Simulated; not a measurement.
# Ca2Cl2F2, a composed functional: a self-consistent calculation at fixed positions

Program: an electronic-structure code (development build), plane waves with its own PAW datasets. The cell is a crystal's, with a point defect. It was generated, and needn't be a real material. It carries a charge of +1 e.

## Input

Lengths are in Å, energies in eV and positions fractional. Keys for the starting density, mixing and convergence are left out.

```yaml
crystal:
  lattice:
    - [3.947627, 0.028982, -0.002061]
    - [0.028982, 3.849718, -0.009015]
    - [-0.003608, -0.015784, 6.672609]
  atoms:
    - { symbol: Ca, position: [0.266504, 0.191561, 0.18849] }
    - { symbol: Cl, position: [0.832442, 0.724983, 0.773823] }
    - { symbol: Cl, position: [0.258285, 0.237594, 0.669571] }
    - { symbol: Ca, position: [0.727305, 0.708462, 0.353364] }
    - { symbol: F, position: [0.749385, 0.224692, 0.992168] }
    - { symbol: F, position: [0.211049, 0.727801, 0.958584] }
kpoints:
  mp_grid: { grid: [5, 5, 3], shift: [0.5, 0.0, 0.5] }
magnetization:
  spin_polarized: false
scf:
  occupations: { method: methfessel_paxton, width: 0.0172 }
  lower_state_search: "off"
hamiltonian:
  pseudopotentials: { kind: paw }
  xc: { exchange: rpw86, correlation: pbe }
total_charge: 1
basis:
  ecutwfc: 420
```

## Result

- Free energy: -7498.7830 eV per cell, -1249.7972 eV per atom (its zero depends on the PAW datasets)
- Energy extrapolated to zero smearing: -7498.7830 eV per cell
- Valence electrons: 47
- k-points at the start of the run: 38
- Spin: not polarised

Electrons near each atom are the smooth valence density's integral over a sphere (radii in Å: Ca 1.40, Cl 1.28, F 0.96). The spheres may overlap, only waves up to 11 Å⁻¹ are summed, and the values aren't ionic charges.

| Atom | Electrons |
|---|---|
| Ca 1 | 8.50 |
| Cl 2 | 6.03 |
| Cl 3 | 5.97 |
| Ca 4 | 8.39 |
| F 5 | 6.61 |
| F 6 | 6.63 |

Long-wave Fourier components of the smooth valence density, as the integral over the cell of the density times exp(-iG·r), in electrons:

| h k l | d, Å | Re | Im |
|---|---|---|---|
| 0 0 1 | 6.673 | 9.24 | -1.08 |
| 1 0 0 | 3.947 | 1.73 | -0.49 |
| 0 1 0 | 3.849 | 0.45 | 0.06 |
| 1 0 -1 | 3.399 | 1.67 | -6.39 |
| 1 0 1 | 3.396 | 2.19 | 0.29 |
| 0 1 -1 | 3.341 | 3.82 | -2.18 |
| 0 0 2 | 3.336 | -0.85 | 2.51 |
| 0 1 1 | 3.328 | -0.45 | -4.69 |
| 1 1 0 | 2.777 | -5.79 | 0.32 |
| 1 -1 0 | 2.736 | 4.82 | -4.92 |
| 1 1 -1 | 2.567 | 15.3 | -1.19 |
| 1 1 1 | 2.560 | 7.23 | 7.94 |
| 1 0 -2 | 2.549 | 9.32 | 1.50 |
| 1 0 2 | 2.547 | -8.44 | 2.70 |

This state isn't known to be the ground state.
